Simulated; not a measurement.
# TlCl, r2SCAN with spin-orbit coupling: a self-consistent calculation at fixed positions

Program: an electronic-structure code (development build), plane waves with its own PAW datasets. The cell is a known structure type with other elements put in, then strained and with its atoms displaced. It was generated, and needn't be a real material.

## Input

Lengths are in Å, energies in eV and positions fractional. Keys for the starting density, mixing and convergence are left out.

```yaml
crystal:
  lattice:
    - [3.764708, 0.063463, 0.064412]
    - [0.063463, 3.936522, -0.08583]
    - [0.064412, -0.08583, 3.770764]
  atoms:
    - { symbol: Tl, position: [0.417951, 0.569377, 0.58369] }
    - { symbol: Cl, position: [0.991003, 0.975974, 0.033359] }
kpoints:
  mp_grid: { grid: [5, 5, 5], shift: [0.5, 0.5, 0.0] }
magnetization:
  noncollinear: true
  spin_orbit: true
scf:
  occupations: { method: fermi_dirac }
hamiltonian:
  pseudopotentials: { kind: paw_fr }
  xc: r2scan
basis:
  ecutwfc: 500
```

## Result

- Free energy: -12510.9154 eV per cell, -6255.4577 eV per atom (its zero depends on the PAW datasets)
- Energy extrapolated to zero smearing: -12510.9154 eV per cell
- Valence electrons: 20
- k-points at the start of the run: 63
- Spin: spinor wavefunctions, with every site's spin moment under 0.01 μB

Electrons near each atom are the smooth valence density's integral over a sphere (radii in Å: Tl 1.40, Cl 1.28). The spheres may overlap, only waves up to 11 Å⁻¹ are summed, and the values aren't ionic charges.

| Atom | Electrons |
|---|---|
| Tl 1 | 11.16 |
| Cl 2 | 6.20 |

Long-wave Fourier components of the smooth valence density, as the integral over the cell of the density times exp(-iG·r), in electrons:

| h k l | d, Å | Re | Im |
|---|---|---|---|
| 0 1 0 | 3.932 | -3.20 | 4.35 |
| 0 0 1 | 3.766 | -2.83 | 3.26 |
| 1 0 0 | 3.761 | -2.78 | -3.87 |
| 0 1 -1 | 2.784 | 9.31 | 1.70 |
| 1 1 0 | 2.765 | 9.37 | 1.15 |
| 1 0 1 | 2.710 | 9.15 | -0.53 |
| 1 -1 0 | 2.673 | 6.48 | 4.60 |
| 0 1 1 | 2.660 | 6.39 | -5.06 |
| 1 0 -1 | 2.616 | 5.73 | 5.79 |
| 1 -1 1 | 2.240 | -2.49 | -2.53 |
| 1 1 -1 | 2.236 | -2.14 | -1.91 |
| 1 1 1 | 2.223 | -2.35 | 2.01 |
| 1 -1 -1 | 2.124 | 1.22 | -4.12 |
| 0 2 0 | 1.966 | 3.61 | -2.44 |

This state isn't known to be the ground state.
